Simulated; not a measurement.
# ErFeSn, PBE: a self-consistent calculation at fixed positions

Program: an electronic-structure code (development build), plane waves with its own PAW datasets. The cell is a known structure type with other elements put in, then strained and with its atoms displaced. It was generated, and needn't be a real material.

## Input

Lengths are in Å, energies in eV and positions fractional. Keys for the starting density, mixing and convergence are left out.

```yaml
crystal:
  lattice:
    - [-0.000151, 3.049248, 3.050167]
    - [3.050273, -0.000892, 3.050909]
    - [3.048963, 3.04868, 0.000418]
  atoms:
    - { symbol: Er, position: [0.542188, 0.516524, 0.443914] }
    - { symbol: Fe, position: [0.292478, 0.295659, 0.185026] }
    - { symbol: Sn, position: [0.963104, 0.935056, 0.052392] }
kpoints:
  mp_grid: { grid: [5, 5, 5], shift: [0.0, 0.0, 0.0] }
magnetization:
  spin_polarized: false
scf:
  occupations: { method: fermi_dirac }
  lower_state_search: "off"
hamiltonian:
  pseudopotentials: { kind: paw }
  xc: pbe
basis:
  ecutwfc: 420
```

## Result

- Free energy: -22588.9994 eV per cell, -7529.6665 eV per atom (its zero depends on the PAW datasets)
- Energy extrapolated to zero smearing: -22588.7363 eV per cell
- Valence electrons: 52
- k-points at the start of the run: 63
- Spin: not polarised

Electrons near each atom are the smooth valence density's integral over a sphere (radii in Å: Er 1.40, Fe 1.40, Sn 1.40). The spheres may overlap, only waves up to 11 Å⁻¹ are summed, and the values aren't ionic charges.

| Atom | Electrons |
|---|---|
| Er 1 | 20.42 |
| Fe 2 | 16.19 |
| Sn 3 | 12.73 |

Long-wave Fourier components of the smooth valence density, as its integral over the cell times exp(-iG·r), in electrons:

| h k l | d, Å | Re | Im |
|---|---|---|---|
| 0 1 0 | 3.523 | -11.0 | -6.63 |
| 1 0 0 | 3.522 | -9.74 | -5.72 |
| 1 1 1 | 3.521 | -5.33 | 15.5 |
| 0 0 1 | 3.521 | -1.24 | -20.0 |
| 1 1 0 | 3.050 | 10.4 | 5.79 |
| 0 1 1 | 3.050 | 11.0 | 2.87 |
| 1 0 1 | 3.049 | 11.4 | -1.17 |
| 1 2 1 | 2.157 | 23.5 | -1.37 |
| 1 -1 0 | 2.157 | 25.5 | -2.58 |
| 0 1 -1 | 2.157 | 21.1 | -6.83 |
| 2 1 1 | 2.156 | 23.8 | -3.75 |
| 1 0 -1 | 2.156 | 20.9 | -9.01 |
| 1 1 2 | 2.156 | 25.0 | 5.89 |
| 1 2 0 | 1.840 | -0.16 | 13.3 |

This state isn't known to be the ground state.
